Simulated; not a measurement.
# KI, a composed functional: a self-consistent calculation at fixed positions

Program: an electronic-structure code (development build), plane waves with its own PAW datasets. The cell is a known structure type with other elements put in, then strained and with its atoms displaced. It was generated, and needn't be a real material.

## Input

Lengths are in Å, energies in eV and positions fractional. Keys for the starting density, mixing and convergence are left out.

```yaml
crystal:
  lattice:
    - [4.294076, -0.033592, -0.025944]
    - [-0.033592, 4.325991, 0.015144]
    - [-0.025944, 0.015144, 4.344925]
  atoms:
    - { symbol: K, position: [0.95832, 0.957347, 0.922413] }
    - { symbol: I, position: [0.539267, 0.461011, 0.394437] }
kpoints:
  mp_grid: { grid: [4, 4, 4], shift: [0.0, 0.0, 0.5] }
magnetization:
  spin_polarized: false
scf:
  occupations: { method: fermi_dirac }
  lower_state_search: "off"
hamiltonian:
  pseudopotentials: { kind: paw }
  xc: { exchange: r2scan, correlation: pbe }
basis:
  ecutwfc: 500
```

## Result

- Free energy: -9073.5300 eV per cell, -4536.7650 eV per atom (its zero depends on the PAW datasets)
- Energy extrapolated to zero smearing: -9073.5300 eV per cell
- Valence electrons: 26
- k-points at the start of the run: 32
- Spin: not polarised

Electrons near each atom are the smooth valence density's integral over a sphere (radii in Å: K 1.40, I 1.40). The spheres may overlap, only waves up to 11 Å⁻¹ are summed, and the values aren't ionic charges.

| Atom | Electrons |
|---|---|
| K 1 | 7.81 |
| I 2 | 15.15 |

Long-wave Fourier components of the smooth valence density, as its integral over the cell times exp(-iG·r), in electrons:

| h k l | d, Å | Re | Im |
|---|---|---|---|
| 0 0 1 | 4.345 | -4.62 | -5.05 |
| 0 1 0 | 4.325 | -6.48 | -1.46 |
| 1 0 0 | 4.293 | -6.42 | 4.88 |
| 0 1 1 | 3.076 | 10.1 | 11.7 |
| 1 0 -1 | 3.072 | 11.4 | -9.31 |
| 1 -1 0 | 3.071 | 14.3 | -4.91 |
| 0 1 -1 | 3.055 | 14.4 | -5.29 |
| 1 0 1 | 3.036 | 13.1 | 7.61 |
| 1 1 0 | 3.024 | 14.6 | 2.55 |
| 1 -1 -1 | 2.524 | 0.32 | 5.74 |
| 1 -1 1 | 2.492 | -4.53 | 0.51 |
| 1 1 -1 | 2.486 | -2.39 | 5.32 |
| 1 1 1 | 2.478 | -4.37 | -1.57 |
| 0 0 2 | 2.172 | 3.63 | 9.73 |

This state isn't known to be the ground state.
